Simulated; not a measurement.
# PSi, r2SCAN: a self-consistent calculation at fixed positions

Program: an electronic-structure code (development build), plane waves with its own PAW datasets. The cell matches entry 1541640 of the Crystallography Open Database, at 1.025 times its volume per atom.

## Input

Lengths are in Å, energies in eV and positions fractional. Keys for the starting density, mixing and convergence are left out.

```yaml
crystal:
  lattice:
    - [0.0, 2.641826, 2.641826]
    - [2.641826, 0.0, 2.641826]
    - [2.641826, 2.641826, 0.0]
  atoms:
    - { symbol: P, position: [0.25, 0.25, 0.25] }
    - { symbol: Si, position: [0.0, 0.0, 0.0] }
kpoints:
  mp_grid: { grid: [6, 6, 6], shift: [0.0, 0.0, 0.0] }
magnetization:
  spin_polarized: false
scf:
  occupations: { method: fermi_dirac, width: 0.0259 }
  lower_state_search: "off"
hamiltonian:
  pseudopotentials: { kind: paw }
  xc: r2scan
basis:
  ecutwfc: 500
```

## Result

- Free energy: -1397.8062 eV per cell, -698.9031 eV per atom (its zero depends on the PAW datasets)
- Energy extrapolated to zero smearing: -1397.8029 eV per cell
- Valence electrons: 9
- k-points at the start of the run: 16
- Spin: not polarised

Electrons near each atom are the smooth valence density's integral over a sphere (radii in Å: P 1.39, Si 1.40). The spheres may overlap, only waves up to 11 Å⁻¹ are summed, and the values aren't ionic charges.

| Atom | Electrons |
|---|---|
| P 1 | 4.87 |
| Si 2 | 3.63 |

Long-wave Fourier components of the smooth valence density, as the integral over the cell of the density times exp(-iG·r), in electrons:

| h k l | d, Å | Re | Im |
|---|---|---|---|
| 0 0 1 | 3.050 | 1.08 | -1.84 |
| 0 1 0 | 3.050 | 1.08 | -1.84 |
| 1 0 0 | 3.050 | 1.08 | -1.84 |
| 1 1 1 | 3.050 | 1.08 | 1.84 |
| 0 1 1 | 2.642 | -0.61 | 0.00 |
| 1 0 1 | 2.642 | -0.61 | 0.00 |
| 1 1 0 | 2.642 | -0.61 | 0.00 |
| 0 1 -1 | 1.868 | 0.07 | 0.00 |
| 1 0 -1 | 1.868 | 0.07 | 0.00 |
| 1 1 2 | 1.868 | 0.07 | 0.00 |
| 1 2 1 | 1.868 | 0.07 | 0.00 |
| 1 -1 0 | 1.868 | 0.07 | 0.00 |
| 2 1 1 | 1.868 | 0.07 | 0.00 |
| 0 1 2 | 1.593 | -0.24 | -0.21 |

This state isn't known to be the ground state.
